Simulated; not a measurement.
# S2, PBE: a self-consistent calculation at fixed positions

Program: an electronic-structure code (development build), plane waves with its own PAW datasets. The system is an isolated atom, molecule or cluster in a periodic box.

## Input

Lengths are in Å, energies in eV and positions fractional. Keys for the starting density, mixing and convergence are left out.

```yaml
crystal:
  lattice:
    - [10.804368, 0.0, 0.0]
    - [0.0, 11.816004, 0.0]
    - [0.0, 0.0, 9.333985]
  atoms:
    - { symbol: S, position: [0.86375, 0.144548, 0.080775] }
    - { symbol: S, position: [0.834138, 0.951125, 0.130444] }
kpoints:
  mp_grid: { grid: [1, 1, 1], shift: [0.0, 0.0, 0.0] }
magnetization:
  spin_polarized: false
scf:
  occupations: { method: fermi_dirac }
  lower_state_search: "off"
hamiltonian:
  pseudopotentials: { kind: paw }
  xc: pbe
basis:
  ecutwfc: 420
```

## Result

- Free energy: -1801.1837 eV per cell, -900.5919 eV per atom (its zero depends on the PAW datasets)
- Energy extrapolated to zero smearing: -1801.0451 eV per cell
- Valence electrons: 12
- k-points at the start of the run: 1
- Spin: not polarised

Electrons near each atom are the smooth valence density's integral over a sphere (radii in Å: S 1.32). The spheres may overlap, only waves up to 11 Å⁻¹ are summed, and the values aren't ionic charges.

| Atom | Electrons |
|---|---|
| S 1 | 4.83 |
| S 2 | 4.83 |

Long-wave Fourier components of the smooth valence density, as its integral over the cell times exp(-iG·r), in electrons:

| h k l | d, Å | Re | Im |
|---|---|---|---|
| 0 1 0 | 11.816 | 8.94 | -2.77 |
| 1 0 0 | 10.804 | 6.47 | 9.04 |
| 0 0 1 | 9.334 | 8.48 | -6.63 |
| 1 1 0 | 7.973 | 6.48 | 4.91 |
| 1 -1 0 | 7.973 | 2.90 | 8.73 |
| 0 1 1 | 7.324 | 5.29 | -7.62 |
| 0 1 -1 | 7.324 | 7.03 | 2.67 |
| 1 0 1 | 7.063 | 9.71 | 2.85 |
| 1 0 -1 | 7.063 | -0.41 | 9.83 |
| 1 1 1 | 6.063 | 8.23 | -0.12 |
| 1 1 -1 | 6.063 | 1.63 | 6.16 |
| 1 -1 1 | 6.063 | 6.30 | 4.19 |
| 1 -1 -1 | 6.063 | -3.01 | 8.45 |
| 0 2 0 | 5.908 | 2.84 | -1.95 |

This state isn't known to be the ground state.
